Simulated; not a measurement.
# SbCl6Rb2, r2SCAN: a self-consistent calculation at fixed positions

Program: an electronic-structure code (development build), plane waves with its own PAW datasets. The cell matches entry 1518096 of the Crystallography Open Database, at 0.982 times its volume per atom.

## Input

Lengths are in Å, energies in eV and positions fractional. Keys for the starting density, mixing and convergence are left out.

```yaml
crystal:
  lattice:
    - [0.0, 5.038647, 5.038647]
    - [5.038647, 0.0, 5.038647]
    - [5.038647, 5.038647, 0.0]
  atoms:
    - { symbol: Sb, position: [0.0, 0.0, 0.0] }
    - { symbol: Cl, position: [0.7603, 0.2397, 0.2397] }
    - { symbol: Cl, position: [0.2397, 0.7603, 0.2397] }
    - { symbol: Cl, position: [0.2397, 0.7603, 0.7603] }
    - { symbol: Cl, position: [0.7603, 0.2397, 0.7603] }
    - { symbol: Cl, position: [0.2397, 0.2397, 0.7603] }
    - { symbol: Cl, position: [0.7603, 0.7603, 0.2397] }
    - { symbol: Rb, position: [0.25, 0.25, 0.25] }
    - { symbol: Rb, position: [0.75, 0.75, 0.75] }
kpoints:
  mp_grid: { grid: [3, 3, 3], shift: [0.0, 0.0, 0.0] }
magnetization:
  spin_polarized: false
scf:
  occupations: { method: fermi_dirac }
  lower_state_search: "off"
hamiltonian:
  pseudopotentials: { kind: paw }
  xc: r2scan
basis:
  ecutwfc: 500
```

## Result

- Free energy: -19570.0913 eV per cell, -2174.4546 eV per atom (its zero depends on the PAW datasets)
- Energy extrapolated to zero smearing: -19570.0474 eV per cell
- Valence electrons: 75
- k-points at the start of the run: 4
- Spin: not polarised

Electrons near each atom are the smooth valence density's integral over a sphere (radii in Å: Sb 1.40, Cl 1.28, Rb 1.40). The spheres may overlap, only waves up to 11 Å⁻¹ are summed, and the values aren't ionic charges.

| Atom | Electrons |
|---|---|
| Sb 1 | 13.22 |
| Cl 2 | 6.26 |
| Cl 3 | 6.26 |
| Cl 4 | 6.26 |
| Cl 5 | 6.26 |
| Cl 6 | 6.26 |
| Cl 7 | 6.26 |
| Rb 8 | 7.44 |
| Rb 9 | 7.44 |

Long-wave Fourier components of the smooth valence density, as the integral over the cell of the density times exp(-iG·r), in electrons:

| h k l | d, Å | Re | Im |
|---|---|---|---|
| 0 0 1 | 5.818 | 14.7 | 0.00 |
| 0 1 0 | 5.818 | 14.7 | 0.00 |
| 1 0 0 | 5.818 | 14.7 | 0.00 |
| 1 1 1 | 5.818 | 14.7 | 0.00 |
| 0 1 1 | 5.039 | 9.99 | 0.00 |
| 1 0 1 | 5.039 | 9.99 | 0.00 |
| 1 1 0 | 5.039 | 9.99 | 0.00 |
| 0 1 -1 | 3.563 | 11.4 | 0.00 |
| 1 0 -1 | 3.563 | 11.4 | 0.00 |
| 1 1 2 | 3.563 | 11.4 | 0.00 |
| 1 -1 0 | 3.563 | 11.4 | 0.00 |
| 1 2 1 | 3.563 | 11.4 | 0.00 |
| 2 1 1 | 3.563 | 11.4 | 0.00 |
| 0 1 2 | 3.038 | 8.35 | 0.00 |

This state isn't known to be the ground state.
